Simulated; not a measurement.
# P8Zn4, revPBE: a self-consistent calculation at fixed positions

Program: an electronic-structure code (development build), plane waves with its own PAW datasets. The cell is a known structure type with other elements put in, at an estimated volume, with no exact symmetry. It was generated, and needn't be a real material.

## Input

Lengths are in Å, energies in eV and positions fractional. Keys for the starting density, mixing and convergence are left out.

```yaml
crystal:
  lattice:
    - [9.56950528, 0.00038552, 0.02142265]
    - [0.00021102, 5.22546054, 0.00978405]
    - [0.01118916, 0.00935592, 5.01077346]
  atoms:
    - { symbol: P, position: [0.992097, 0.271786, 0.926606] }
    - { symbol: P, position: [0.009401, 0.721487, 0.439733] }
    - { symbol: P, position: [0.501463, 0.760707, 0.432284] }
    - { symbol: P, position: [0.489223, 0.233865, 0.938214] }
    - { symbol: P, position: [0.114932, 0.440093, 0.586781] }
    - { symbol: P, position: [0.877508, 0.548257, 0.08935] }
    - { symbol: P, position: [0.380822, 0.944313, 0.076317] }
    - { symbol: P, position: [0.624911, 0.04757, 0.582751] }
    - { symbol: Zn, position: [0.152686, 0.1078, 0.255188] }
    - { symbol: Zn, position: [0.847946, 0.88116, 0.761705] }
    - { symbol: Zn, position: [0.344741, 0.596589, 0.760241] }
    - { symbol: Zn, position: [0.654516, 0.397684, 0.265976] }
kpoints:
  mp_grid: { grid: [2, 4, 4], shift: [0.0, 0.5, 0.0] }
magnetization:
  spin_polarized: false
scf:
  occupations: { method: fermi_dirac }
  lower_state_search: "off"
hamiltonian:
  pseudopotentials: { kind: paw }
  xc: revpbe
basis:
  ecutwfc: 420
```

## Result

- Free energy: -19357.1571 eV per cell, -1613.0964 eV per atom (its zero depends on the PAW datasets)
- Energy extrapolated to zero smearing: -19357.1567 eV per cell
- Valence electrons: 88
- k-points at the start of the run: 16
- Spin: not polarised

Electrons near each atom are the smooth valence density's integral over a sphere (radii in Å: P 1.39, Zn 1.40). The spheres may overlap, only waves up to 11 Å⁻¹ are summed, and the values aren't ionic charges.

| Atom | Electrons |
|---|---|
| P 1 | 4.97 |
| P 2 | 4.99 |
| P 3 | 4.84 |
| P 4 | 4.91 |
| P 5 | 5.06 |
| P 6 | 4.92 |
| P 7 | 4.95 |
| P 8 | 4.77 |
| Zn 9 | 11.25 |
| Zn 10 | 11.30 |
| Zn 11 | 11.30 |
| Zn 12 | 11.29 |

Long-wave Fourier components of the smooth valence density, as its integral over the cell times exp(-iG·r), in electrons:

| h k l | d, Å | Re | Im |
|---|---|---|---|
| 1 0 0 | 9.569 | 0.43 | -0.08 |
| 0 1 0 | 5.225 | -1.61 | 0.15 |
| 0 0 1 | 5.011 | 0.03 | 0.22 |
| 2 0 0 | 4.785 | -0.22 | 0.34 |
| 1 1 0 | 4.586 | 6.63 | -0.09 |
| 1 -1 0 | 4.586 | 8.50 | -0.41 |
| 1 0 1 | 4.447 | 0.34 | -0.22 |
| 1 0 -1 | 4.431 | -0.18 | -0.95 |
| 0 1 1 | 3.623 | -16.6 | -5.12 |
| 0 1 -1 | 3.610 | 18.0 | -4.20 |
| 2 1 0 | 3.529 | -23.1 | -0.66 |
| 2 -1 0 | 3.529 | 23.6 | -0.48 |
| 2 0 1 | 3.468 | -29.8 | 11.2 |
| 2 0 -1 | 3.453 | 29.6 | 10.9 |

This state isn't known to be the ground state.
